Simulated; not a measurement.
# Ba2Mn2P2O2, LDA with spin-orbit coupling: a self-consistent calculation at fixed positions

Program: an electronic-structure code (development build), plane waves with its own PAW datasets. The cell is a known structure type with other elements put in, at an estimated volume. It was generated, and needn't be a real material.

## Input

Lengths are in Å, energies in eV and positions fractional. Keys for the starting density, mixing and convergence are left out.

```yaml
crystal:
  lattice:
    - [4.10986278, 0.0, 0.0]
    - [0.0, 4.10986278, 0.0]
    - [0.0, 0.0, 9.35167457]
  atoms:
    - { symbol: Ba, position: [0.25, 0.25, 0.33177] }
    - { symbol: Ba, position: [0.75, 0.75, 0.66823] }
    - { symbol: Mn, position: [0.25, 0.75, 0.0], spin: 4.5, spin_axis: [0.0, 0.0, 1.0] }
    - { symbol: Mn, position: [0.75, 0.25, 0.0], spin: -4.5, spin_axis: [0.0, 0.0, 1.0] }
    - { symbol: P, position: [0.75, 0.75, 0.1491] }
    - { symbol: P, position: [0.25, 0.25, 0.8509] }
    - { symbol: O, position: [0.25, 0.75, 0.5] }
    - { symbol: O, position: [0.75, 0.25, 0.5] }
kpoints:
  mp_grid: { grid: [5, 5, 2], shift: [0.0, 0.0, 0.0] }
magnetization:
  noncollinear: true
  spin_orbit: true
scf:
  occupations: { method: fermi_dirac }
hamiltonian:
  pseudopotentials: { kind: paw_fr }
  xc: lda
basis:
  ecutwfc: 420
```

## Result

- Free energy: -21816.6307 eV per cell, -2727.0788 eV per atom (its zero depends on the PAW datasets)
- Energy extrapolated to zero smearing: -21816.5022 eV per cell
- Valence electrons: 72
- k-points at the start of the run: 12
- Spin: spinor wavefunctions
- Total spin moment of the cell: about (0.0, 0.0, 0.0) μB

Electrons near each atom are the smooth valence density's integral over a sphere (radii in Å: Ba 1.40, Mn 1.40, P 1.39, O 0.95). The spheres may overlap, only waves up to 11 Å⁻¹ are summed, and the values aren't ionic charges. The spin moments are the program's own, under a smooth weight round each atom that overlaps its neighbours', so an atom can show some of a neighbour's spin and they needn't add up to the total.

| Atom | Electrons | Spin moment (x, y, z), μB |
|---|---|---|
| Ba 1 | 7.44 | 0.00, 0.00, 0.00 |
| Ba 2 | 7.44 | 0.00, 0.00, 0.00 |
| Mn 3 | 14.36 | 0.00, 0.00, 2.93 |
| Mn 4 | 14.36 | 0.00, 0.00, -2.93 |
| P 5 | 4.52 | 0.00, 0.00, 0.00 |
| P 6 | 4.52 | 0.00, 0.00, 0.00 |
| O 7 | 5.46 | 0.00, 0.00, 0.01 |
| O 8 | 5.46 | 0.00, 0.00, -0.01 |

Long-wave Fourier components of the smooth valence density, as its integral over the cell times exp(-iG·r), in electrons:

| h k l | d, Å | Re | Im |
|---|---|---|---|
| 0 0 1 | 9.352 | 13.5 | 0.00 |
| 0 0 2 | 4.676 | 28.0 | 0.00 |
| 0 1 1 | 3.763 | -4.33 | 0.00 |
| 0 1 -1 | 3.763 | 4.33 | 0.00 |
| 1 0 1 | 3.763 | -4.33 | 0.00 |
| 1 0 -1 | 3.763 | 4.33 | 0.00 |
| 0 0 3 | 3.117 | 15.8 | 0.00 |
| 0 1 2 | 3.087 | 9.80 | 0.00 |
| 0 1 -2 | 3.087 | -9.80 | 0.00 |
| 1 0 2 | 3.087 | 9.80 | 0.00 |
| 1 0 -2 | 3.087 | -9.80 | 0.00 |
| 1 1 0 | 2.906 | 19.2 | 0.00 |
| 1 -1 0 | 2.906 | -19.2 | 0.00 |
| 1 1 1 | 2.775 | 12.3 | 0.00 |

A later search on this cell and these settings reached a state 10.0 meV per atom lower, so the state above isn't the ground state.
